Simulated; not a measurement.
# CaIrO2, PBE0: a self-consistent calculation at fixed positions

Program: an electronic-structure code (development build), plane waves with its own PAW datasets. The cell is a known structure type with other elements put in, at an estimated volume. It was generated, and needn't be a real material.

## Input

Lengths are in Å, energies in eV and positions fractional. Keys for the starting density, mixing and convergence are left out.

```yaml
crystal:
  lattice:
    - [4.006521, 0.0, 0.0]
    - [0.0, 4.006521, 0.0]
    - [0.0, 0.0, 3.454104]
  atoms:
    - { symbol: Ca, position: [0.5, 0.5, 0.5] }
    - { symbol: Ir, position: [0.0, 0.0, 0.0], spin: 1.0 }
    - { symbol: O, position: [0.5, 0.0, 0.0] }
    - { symbol: O, position: [0.0, 0.5, 0.0] }
kpoints:
  mp_grid: { grid: [5, 5, 5], shift: [0, 0, 0] }
magnetization:
  spin_polarized: true
scf:
  occupations: { method: fermi_dirac, width: 0.0403 }
hamiltonian:
  pseudopotentials: { kind: paw }
  xc: pbe0
basis:
  ecutwfc: 420
```

## Result

- Free energy: -14887.3943 eV per cell, -3721.8486 eV per atom (its zero depends on the PAW datasets)
- Energy extrapolated to zero smearing: -14887.3927 eV per cell
- Valence electrons: 39
- k-points at the start of the run: 18
- Spin: collinear
- Total spin moment of the cell: about 1.0 μB

Electrons near each atom are the smooth valence density's integral over a sphere (radii in Å: Ca 1.40, Ir 1.40, O 0.95). The spheres may overlap, only waves up to 11 Å⁻¹ are summed, and the values aren't ionic charges. The spin moments are the program's own, from other spheres that don't overlap.

| Atom | Electrons | Spin moment, μB |
|---|---|---|
| Ca 1 | 8.35 | -0.01 |
| Ir 2 | 16.24 | 0.54 |
| O 3 | 5.75 | 0.16 |
| O 4 | 5.75 | 0.16 |

Long-wave Fourier components of the smooth valence density, as its integral over the cell times exp(-iG·r), in electrons:

| h k l | d, Å | Re | Im |
|---|---|---|---|
| 0 1 0 | 4.006 | 5.57 | 0.00 |
| 1 0 0 | 4.006 | 5.57 | 0.00 |
| 0 0 1 | 3.454 | 14.4 | 0.00 |
| 1 1 0 | 2.833 | 6.14 | 0.00 |
| 1 -1 0 | 2.833 | 6.14 | 0.00 |
| 0 1 1 | 2.616 | 13.3 | 0.00 |
| 0 1 -1 | 2.616 | 13.3 | 0.00 |
| 1 0 1 | 2.616 | 13.3 | 0.00 |
| 1 0 -1 | 2.616 | 13.3 | 0.00 |
| 1 1 1 | 2.191 | -4.19 | 0.00 |
| 1 1 -1 | 2.191 | -4.19 | 0.00 |
| 1 -1 1 | 2.191 | -4.19 | 0.00 |
| 1 -1 -1 | 2.191 | -4.19 | 0.00 |
| 0 2 0 | 2.003 | 15.5 | 0.00 |

This state isn't known to be the ground state.
